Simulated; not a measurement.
# Ta2H6Ag2, a composed functional: a self-consistent calculation at fixed positions

Program: an electronic-structure code (development build), plane waves with its own PAW datasets. The cell is a known structure type with other elements put in, then strained and with its atoms displaced. It was generated, and needn't be a real material.

## Input

Lengths are in Å, energies in eV and positions fractional. Keys for the starting density, mixing and convergence are left out.

```yaml
crystal:
  lattice:
    - [5.400137, 0.045743, -0.033173]
    - [-2.660454, 4.668761, 0.028478]
    - [-0.053845, -3.116395, 4.491727]
  atoms:
    - { symbol: Ta, position: [0.021662, 0.013671, 0.999637] }
    - { symbol: Ta, position: [0.499323, 0.99422, 0.486951] }
    - { symbol: H, position: [0.817145, 0.506723, 0.74802] }
    - { symbol: H, position: [0.232646, 0.082485, 0.774806] }
    - { symbol: H, position: [0.697696, 0.938369, 0.759946] }
    - { symbol: H, position: [0.754084, 0.936036, 0.246245] }
    - { symbol: H, position: [0.201356, 0.504839, 0.21051] }
    - { symbol: H, position: [0.319795, 0.062221, 0.238831] }
    - { symbol: Ag, position: [0.242494, 0.495037, 0.740135] }
    - { symbol: Ag, position: [0.754247, 0.498721, 0.271468] }
kpoints:
  mp_grid: { grid: [4, 5, 4], shift: [0.0, 0.0, 0.0] }
magnetization:
  spin_polarized: false
scf:
  occupations: { method: cold, width: 0.0117 }
  lower_state_search: "off"
hamiltonian:
  pseudopotentials: { kind: paw }
  xc: { exchange: r2scan, correlation: pbe }
basis:
  ecutwfc: 500
```

## Result

- Free energy: -35183.4247 eV per cell, -3518.3425 eV per atom (its zero depends on the PAW datasets)
- Energy extrapolated to zero smearing: -35183.4247 eV per cell
- Valence electrons: 70
- k-points at the start of the run: 42
- Spin: not polarised

Electrons near each atom are the smooth valence density's integral over a sphere (radii in Å: Ta 1.40, H 0.66, Ag 1.40). The spheres may overlap, only waves up to 11 Å⁻¹ are summed, and the values aren't ionic charges.

| Atom | Electrons |
|---|---|
| Ta 1 | 11.04 |
| Ta 2 | 10.88 |
| H 3 | 0.68 |
| H 4 | 0.73 |
| H 5 | 0.69 |
| H 6 | 0.68 |
| H 7 | 0.71 |
| H 8 | 0.72 |
| Ag 9 | 17.89 |
| Ag 10 | 17.89 |

Long-wave Fourier components of the smooth valence density, as its integral over the cell times exp(-iG·r), in electrons:

| h k l | d, Å | Re | Im |
|---|---|---|---|
| 0 0 1 | 4.499 | -2.56 | -0.63 |
| 1 0 0 | 4.439 | 1.17 | -1.29 |
| 0 1 -1 | 4.424 | 2.64 | -0.23 |
| 1 -1 0 | 4.411 | -0.51 | -0.05 |
| 1 0 -1 | 3.880 | -11.5 | -3.78 |
| 0 1 0 | 3.861 | -11.6 | -1.01 |
| 1 -1 1 | 3.803 | -11.3 | 1.63 |
| 1 -1 -1 | 2.748 | 34.1 | -0.46 |
| 1 0 1 | 2.733 | 33.6 | -0.90 |
| 0 1 -2 | 2.733 | 33.2 | 0.35 |
| 1 1 -1 | 2.726 | 33.1 | 0.16 |
| 2 -1 0 | 2.700 | 33.1 | -1.33 |
| 1 -2 1 | 2.687 | 32.7 | -1.24 |
| 1 0 -2 | 2.351 | 3.37 | 0.34 |

This state isn't known to be the ground state.
